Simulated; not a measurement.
# Mg2Te2, a composed functional: a self-consistent calculation at fixed positions

Program: an electronic-structure code (development build), plane waves with its own PAW datasets. The cell matches entry 1538744 of the Crystallography Open Database, at 0.977 times its volume per atom.

## Input

Lengths are in Å, energies in eV and positions fractional. Keys for the starting density, mixing and convergence are left out.

```yaml
crystal:
  lattice:
    - [4.504711, 0.0, 0.0]
    - [-2.252356, 3.901199, 0.0]
    - [0.0, 0.0, 7.33752]
  atoms:
    - { symbol: Mg, position: [0.3333, 0.6667, 0.0] }
    - { symbol: Mg, position: [0.6666, 0.3333, 0.5] }
    - { symbol: Te, position: [0.3333, 0.6667, 0.37] }
    - { symbol: Te, position: [0.6666, 0.3333, 0.87] }
kpoints:
  mp_grid: { grid: [3, 3, 2], shift: [0, 0, 0] }
magnetization:
  spin_polarized: false
scf:
  occupations: { method: fermi_dirac }
hamiltonian:
  pseudopotentials: { kind: paw }
  xc:
    exchange: pbe
    correlation: pbe
    exx: { coeff: 0.217, omega: 0.205 }
basis:
  ecutwfc: 420
```

## Result

The hybrid ran on the mesh above. Its free energy and density were then corrected to a 5×5×3 mesh, by adding the change that a PBE run showed between the two meshes.

- Free energy: -17819.6153 eV per cell, -4454.9038 eV per atom (its zero depends on the PAW datasets)
- Valence electrons: 52
- k-points at the start of the run: 8
- Spin: not polarised

Electrons near each atom are the smooth valence density's integral over a sphere (radii in Å: Mg 1.40, Te 1.40). The spheres may overlap, only waves up to 11 Å⁻¹ are summed, and the values aren't ionic charges.

| Atom | Electrons |
|---|---|
| Mg 1 | 8.93 |
| Mg 2 | 8.93 |
| Te 3 | 14.29 |
| Te 4 | 14.29 |

Long-wave Fourier components of the smooth valence density, as its integral over the cell times exp(-iG·r), in electrons:

| h k l | d, Å | Re | Im |
|---|---|---|---|
| 0 1 0 | 3.901 | -19.3 | 0.00 |
| 1 -1 0 | 3.901 | -19.3 | -0.01 |
| 1 0 0 | 3.901 | -19.3 | -0.01 |
| 0 0 2 | 3.669 | 13.9 | 22.1 |
| 0 1 1 | 3.445 | 13.3 | 0.40 |
| 0 1 -1 | 3.445 | -13.3 | 0.40 |
| 1 -1 1 | 3.445 | 13.3 | 0.40 |
| 1 -1 -1 | 3.445 | -13.3 | 0.39 |
| 1 0 1 | 3.445 | -13.3 | -0.40 |
| 1 0 -1 | 3.445 | 13.3 | -0.39 |
| 0 1 2 | 2.673 | -6.21 | -8.37 |
| 0 1 -2 | 2.673 | -6.21 | 8.37 |
| 1 0 2 | 2.673 | -6.21 | -8.38 |
| 1 0 -2 | 2.673 | -6.21 | 8.38 |

This state isn't known to be the ground state.
